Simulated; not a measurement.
# Mg2Tl2, PBE: a self-consistent calculation at fixed positions

Program: an electronic-structure code (development build), plane waves with its own PAW datasets. The cell is strained, with displaced atoms. It was generated, and needn't be a real material.

## Input

Lengths are in Å, energies in eV and positions fractional. Keys for the starting density, mixing and convergence are left out.

```yaml
crystal:
  lattice:
    - [7.384059, -0.096262, 0.064661]
    - [-0.048131, 3.695109, -0.088178]
    - [0.032331, -0.088178, 3.673351]
  atoms:
    - { symbol: Mg, position: [0.99606, 0.991435, 0.014344] }
    - { symbol: Mg, position: [0.483705, 0.042407, 0.067854] }
    - { symbol: Tl, position: [0.246051, 0.418666, 0.519011] }
    - { symbol: Tl, position: [0.738369, 0.477513, 0.498568] }
kpoints:
  mp_grid: { grid: [3, 5, 5], shift: [0.5, 0.0, 0.5] }
magnetization:
  spin_polarized: false
scf:
  occupations: { method: fermi_dirac }
  lower_state_search: "off"
hamiltonian:
  pseudopotentials: { kind: paw }
  xc: pbe
basis:
  ecutwfc: 420
```

## Result

- Free energy: -26735.8402 eV per cell, -6683.9600 eV per atom (its zero depends on the PAW datasets)
- Energy extrapolated to zero smearing: -26735.8091 eV per cell
- Valence electrons: 46
- k-points at the start of the run: 38
- Spin: not polarised

Electrons near each atom are the smooth valence density's integral over a sphere (radii in Å: Mg 1.40, Tl 1.40). The spheres may overlap, only waves up to 11 Å⁻¹ are summed, and the values aren't ionic charges.

| Atom | Electrons |
|---|---|
| Mg 1 | 8.78 |
| Mg 2 | 8.84 |
| Tl 3 | 11.36 |
| Tl 4 | 11.32 |

Long-wave Fourier components of the smooth valence density, as its integral over the cell times exp(-iG·r), in electrons:

| h k l | d, Å | Re | Im |
|---|---|---|---|
| 1 0 0 | 7.381 | -0.51 | -0.75 |
| 0 1 0 | 3.691 | -0.59 | -6.95 |
| 2 0 0 | 3.691 | -1.52 | 0.30 |
| 0 0 1 | 3.670 | -2.05 | -2.96 |
| 1 -1 0 | 3.335 | 3.58 | -3.77 |
| 1 0 1 | 3.308 | 1.71 | 1.86 |
| 1 1 0 | 3.268 | -2.19 | 0.90 |
| 1 0 -1 | 3.264 | 0.35 | -2.93 |
| 0 1 -1 | 2.667 | 24.0 | 6.33 |
| 2 -1 0 | 2.644 | 23.8 | 0.41 |
| 2 0 1 | 2.624 | 24.6 | -1.24 |
| 2 0 -1 | 2.581 | 23.0 | 6.53 |
| 2 1 0 | 2.577 | 23.4 | 4.91 |
| 0 1 1 | 2.543 | 22.2 | -1.45 |

This state isn't known to be the ground state.
